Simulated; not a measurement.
# Pd3LuB, a composed functional: a self-consistent calculation at fixed positions

Program: an electronic-structure code (development build), plane waves with its own PAW datasets. The cell matches entry 1511229 of the Crystallography Open Database, at 1.009 times its volume per atom.

## Input

Lengths are in Å, energies in eV and positions fractional. Keys for the starting density, mixing and convergence are left out.

```yaml
crystal:
  lattice:
    - [4.101722, 0.0, 0.0]
    - [0.0, 4.101722, 0.0]
    - [0.0, 0.0, 4.101722]
  atoms:
    - { symbol: Pd, position: [0.0, 0.5, 0.5] }
    - { symbol: Pd, position: [0.5, 0.0, 0.5] }
    - { symbol: Pd, position: [0.5, 0.5, 0.0] }
    - { symbol: Lu, position: [0.0, 0.0, 0.0] }
    - { symbol: B, position: [0.5, 0.5, 0.5] }
kpoints:
  mp_grid: { grid: [5, 5, 5], shift: [0.0, 0.0, 0.0] }
magnetization:
  spin_polarized: false
scf:
  occupations: { method: fermi_dirac }
  lower_state_search: "off"
hamiltonian:
  pseudopotentials: { kind: paw }
  xc: { exchange: r2scan, correlation: pbe }
basis:
  ecutwfc: 500
```

## Result

- Free energy: -35856.4799 eV per cell, -7171.2960 eV per atom (its zero depends on the PAW datasets)
- Energy extrapolated to zero smearing: -35856.4355 eV per cell
- Valence electrons: 82
- k-points at the start of the run: 10
- Spin: not polarised

Electrons near each atom are the smooth valence density's integral over a sphere (radii in Å: Pd 1.40, Lu 1.40, B 1.15). The spheres may overlap, only waves up to 11 Å⁻¹ are summed, and the values aren't ionic charges.

| Atom | Electrons |
|---|---|
| Pd 1 | 17.78 |
| Pd 2 | 17.78 |
| Pd 3 | 17.78 |
| Lu 4 | 22.94 |
| B 5 | 3.56 |

Long-wave Fourier components of the smooth valence density, as its integral over the cell times exp(-iG·r), in electrons:

| h k l | d, Å | Re | Im |
|---|---|---|---|
| 0 0 1 | 4.102 | 3.83 | 0.00 |
| 0 1 0 | 4.102 | 3.83 | 0.00 |
| 1 0 0 | 4.102 | 3.83 | 0.00 |
| 0 1 1 | 2.900 | 6.73 | 0.00 |
| 0 1 -1 | 2.900 | 6.73 | 0.00 |
| 1 0 1 | 2.900 | 6.73 | 0.00 |
| 1 0 -1 | 2.900 | 6.73 | 0.00 |
| 1 1 0 | 2.900 | 6.73 | 0.00 |
| 1 -1 0 | 2.900 | 6.73 | 0.00 |
| 1 1 1 | 2.368 | 41.5 | 0.00 |
| 1 1 -1 | 2.368 | 41.5 | 0.00 |
| 1 -1 1 | 2.368 | 41.5 | 0.00 |
| 1 -1 -1 | 2.368 | 41.5 | 0.00 |
| 0 0 2 | 2.051 | 36.4 | 0.00 |

This state isn't known to be the ground state.
